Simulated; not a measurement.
# O6W2, r2SCAN with spin-orbit coupling: a self-consistent calculation at fixed positions

Program: an electronic-structure code (development build), plane waves with its own PAW datasets. The cell is strained, with displaced atoms. It was generated, and needn't be a real material.

## Input

Lengths are in Å, energies in eV and positions fractional. Keys for the starting density, mixing and convergence are left out.

```yaml
crystal:
  lattice:
    - [5.42400995, 0.01676366, -0.01764186]
    - [0.01676366, 5.39294369, -0.02058057]
    - [-0.01188715, -0.01386726, 3.64364974]
  atoms:
    - { symbol: O, position: [0.25377132, 0.25399632, 0.49571357] }
    - { symbol: O, position: [0.76136452, 0.75401898, 0.52221127] }
    - { symbol: W, position: [0.24235374, 0.27536134, 0.91535738], spin: 1, spin_axis: [-0.00326, -0.00381, 0.99999] }
    - { symbol: W, position: [0.76177459, 0.74944864, 0.08655], spin: 1, spin_axis: [-0.00326, -0.00381, 0.99999] }
    - { symbol: O, position: [0.98833179, 0.99818008, 0.99053359] }
    - { symbol: O, position: [0.5030057, 0.02067669, 0.99474395] }
    - { symbol: O, position: [0.49357099, 0.54237966, 0.0237016] }
    - { symbol: O, position: [0.99471127, 0.50977216, 0.9989469] }
kpoints:
  mp_grid: { grid: [4, 4, 5], shift: [0.0, 0.5, 0.0] }
magnetization:
  noncollinear: true
  spin_orbit: true
scf:
  occupations: { method: methfessel_paxton, width: 0.0205 }
hamiltonian:
  pseudopotentials: { kind: paw_fr }
  xc: r2scan
basis:
  ecutwfc: 500
```

## Result

- Free energy: -24156.8715 eV per cell, -3019.6089 eV per atom (its zero depends on the PAW datasets)
- Energy extrapolated to zero smearing: -24156.8715 eV per cell
- Valence electrons: 64
- k-points at the start of the run: 80
- Spin: spinor wavefunctions, with every site's spin moment under 0.01 μB

Electrons near each atom are the smooth valence density's integral over a sphere (radii in Å: O 0.95, W 1.40). The spheres may overlap, only waves up to 11 Å⁻¹ are summed, and the values aren't ionic charges.

| Atom | Electrons |
|---|---|
| O 1 | 6.21 |
| O 2 | 6.14 |
| W 3 | 14.15 |
| W 4 | 14.49 |
| O 5 | 5.80 |
| O 6 | 5.72 |
| O 7 | 5.82 |
| O 8 | 5.93 |

Long-wave Fourier components of the smooth valence density, as the integral over the cell of the density times exp(-iG·r), in electrons:

| h k l | d, Å | Re | Im |
|---|---|---|---|
| 1 0 0 | 5.424 | 1.50 | 0.50 |
| 0 1 0 | 5.393 | -1.48 | 1.34 |
| 1 1 0 | 3.836 | -27.6 | 2.52 |
| 1 -1 0 | 3.812 | 27.1 | 1.67 |
| 0 0 1 | 3.643 | 24.6 | 0.22 |
| 1 0 -1 | 3.034 | -6.04 | -0.41 |
| 0 1 -1 | 3.030 | -7.67 | 0.46 |
| 1 0 1 | 3.015 | 7.16 | 1.11 |
| 0 1 1 | 3.009 | 5.93 | 1.45 |
| 2 0 0 | 2.712 | -4.13 | 2.21 |
| 0 2 0 | 2.696 | -4.60 | -1.28 |
| 1 1 -1 | 2.655 | -2.07 | 1.46 |
| 1 -1 1 | 2.635 | 1.28 | 1.29 |
| 1 -1 -1 | 2.633 | 2.62 | 1.62 |

This state isn't known to be the ground state.
